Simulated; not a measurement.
# NaClGa4, a composed functional: a self-consistent calculation at fixed positions

Program: an electronic-structure code (development build), plane waves with its own PAW datasets. The cell is a known structure type with other elements put in, then strained and with its atoms displaced. It was generated, and needn't be a real material.

## Input

Lengths are in Å, energies in eV and positions fractional. Keys for the starting density, mixing and convergence are left out.

```yaml
crystal:
  lattice:
    - [0.000326, 4.255219, 4.155504]
    - [4.276204, 0.032709, 4.123121]
    - [4.272886, 4.219517, 0.036027]
  atoms:
    - { symbol: Na, position: [0.518221, 0.492796, 0.523341] }
    - { symbol: Cl, position: [0.015416, 0.976912, 0.999854] }
    - { symbol: Ga, position: [0.122076, 0.131046, 0.11678] }
    - { symbol: Ga, position: [0.570227, 0.140674, 0.118824] }
    - { symbol: Ga, position: [0.143186, 0.125108, 0.602074] }
    - { symbol: Ga, position: [0.110445, 0.605367, 0.160741] }
kpoints:
  mp_grid: { grid: [4, 4, 4], shift: [0.0, 0.5, 0.0] }
magnetization:
  spin_polarized: false
scf:
  occupations: { method: cold, width: 0.0906 }
  lower_state_search: "off"
hamiltonian:
  pseudopotentials: { kind: paw }
  xc: { exchange: { pbe: 0.19, slater: 0.81 }, correlation: vwn5 }
basis:
  ecutwfc: 420
```

## Result

- Free energy: -17430.1818 eV per cell, -2905.0303 eV per atom (its zero depends on the PAW datasets)
- Energy extrapolated to zero smearing: -17430.1834 eV per cell
- Valence electrons: 68
- k-points at the start of the run: 32
- Spin: not polarised

Electrons near each atom are the smooth valence density's integral over a sphere (radii in Å: Na 1.40, Cl 1.28, Ga 1.40). The spheres may overlap, only waves up to 11 Å⁻¹ are summed, and the values aren't ionic charges.

| Atom | Electrons |
|---|---|
| Na 1 | 8.20 |
| Cl 2 | 7.53 |
| Ga 3 | 12.67 |
| Ga 4 | 12.12 |
| Ga 5 | 12.53 |
| Ga 6 | 12.84 |

Long-wave Fourier components of the smooth valence density, as its integral over the cell times exp(-iG·r), in electrons:

| h k l | d, Å | Re | Im |
|---|---|---|---|
| 1 1 1 | 4.882 | 10.8 | 19.4 |
| 1 0 0 | 4.881 | 10.8 | -18.3 |
| 0 1 0 | 4.830 | 11.0 | -17.3 |
| 0 0 1 | 4.825 | 10.8 | -16.5 |
| 0 1 1 | 4.274 | 11.1 | -0.21 |
| 1 0 1 | 4.221 | 6.81 | -3.05 |
| 1 1 0 | 4.121 | 5.68 | -0.78 |
| 1 -1 0 | 3.004 | 10.7 | -6.03 |
| 1 1 2 | 3.002 | 9.07 | -3.75 |
| 2 1 1 | 2.973 | 11.3 | -8.11 |
| 1 2 1 | 2.968 | 9.69 | 0.50 |
| 1 0 -1 | 2.965 | 10.2 | 1.98 |
| 0 1 -1 | 2.925 | 10.2 | -2.06 |
| 1 2 2 | 2.570 | -14.3 | 15.0 |

This state isn't known to be the ground state.
